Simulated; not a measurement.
# Si2Bi6C4, r2SCAN: a self-consistent calculation at fixed positions

Program: an electronic-structure code (development build), plane waves with its own PAW datasets. The cell is a slab in vacuum. It was generated, and needn't be a real material.

## Input

Lengths are in Å, energies in eV and positions fractional. Keys for the starting density, mixing and convergence are left out.

```yaml
crystal:
  lattice:
    - [3.800809, 0.0, 0.0]
    - [0.258225, -21.734348, 0.0]
    - [0.0, 0.0, 19.45973195]
  atoms:
    - { symbol: Si, position: [0.434204, 0.247026, 0.55786717] }
    - { symbol: Si, position: [0.390006, 0.749104, 0.56320056] }
    - { symbol: Bi, position: [0.457349, 0.374916, 0.43679944] }
    - { symbol: Bi, position: [0.938964, 0.866537, 0.50224117] }
    - { symbol: Bi, position: [0.402532, 0.137776, 0.4474119] }
    - { symbol: Bi, position: [0.935339, 0.629411, 0.50701172] }
    - { symbol: Bi, position: [0.393159, 0.999216, 0.55540456] }
    - { symbol: Bi, position: [0.414317, 0.502058, 0.55443053] }
    - { symbol: C, position: [0.942384, 0.071684, 0.49845747] }
    - { symbol: C, position: [0.443979, 0.574161, 0.44788948] }
    - { symbol: C, position: [0.920262, 0.427012, 0.4964551] }
    - { symbol: C, position: [0.44462, 0.929861, 0.44367649] }
kpoints:
  mp_grid: { grid: [5, 1, 1], shift: [0.0, 0.0, 0.0] }
magnetization:
  spin_polarized: false
scf:
  occupations: { method: fermi_dirac, width: 0.046 }
  lower_state_search: "off"
hamiltonian:
  pseudopotentials: { kind: paw }
  xc: r2scan
efield:
  axis: 3
  dipole_correction: true
basis:
  ecutwfc: 500
```

## Result

- Free energy: -76723.7856 eV per cell, -6393.6488 eV per atom (its zero depends on the PAW datasets)
- Energy extrapolated to zero smearing: -76723.7420 eV per cell
- Valence electrons: 114
- k-points at the start of the run: 3
- Spin: not polarised

Electrons near each atom are the smooth valence density's integral over a sphere (radii in Å: Si 1.40, Bi 1.40, C 1.06). The spheres may overlap, only waves up to 11 Å⁻¹ are summed, and the values aren't ionic charges.

| Atom | Electrons |
|---|---|
| Si 1 | 2.52 |
| Si 2 | 2.55 |
| Bi 3 | 12.68 |
| Bi 4 | 12.68 |
| Bi 5 | 12.66 |
| Bi 6 | 12.72 |
| Bi 7 | 12.62 |
| Bi 8 | 12.62 |
| C 9 | 3.22 |
| C 10 | 3.17 |
| C 11 | 3.24 |
| C 12 | 3.11 |

Long-wave Fourier components of the smooth valence density, as its integral over the cell times exp(-iG·r), in electrons:

| h k l | d, Å | Re | Im |
|---|---|---|---|
| 0 1 0 | 21.734 | -1.03 | 0.34 |
| 0 0 1 | 19.460 | -107 | 0.39 |
| 0 1 1 | 14.498 | -6.38 | -0.77 |
| 0 1 -1 | 14.498 | 7.95 | -2.05 |
| 0 2 0 | 10.867 | 26.1 | -0.37 |
| 0 0 2 | 9.730 | 88.6 | -0.57 |
| 0 2 1 | 9.488 | -22.9 | 6.33 |
| 0 2 -1 | 9.488 | -25.9 | -4.98 |
| 0 1 2 | 8.881 | 12.6 | 3.31 |
| 0 1 -2 | 8.881 | -12.8 | 5.22 |
| 0 2 2 | 7.249 | 17.4 | -11.8 |
| 0 2 -2 | 7.249 | 22.4 | 8.92 |
| 0 3 0 | 7.245 | -2.29 | 0.98 |
| 0 3 1 | 6.790 | -1.59 | -1.30 |

This state isn't known to be the ground state.
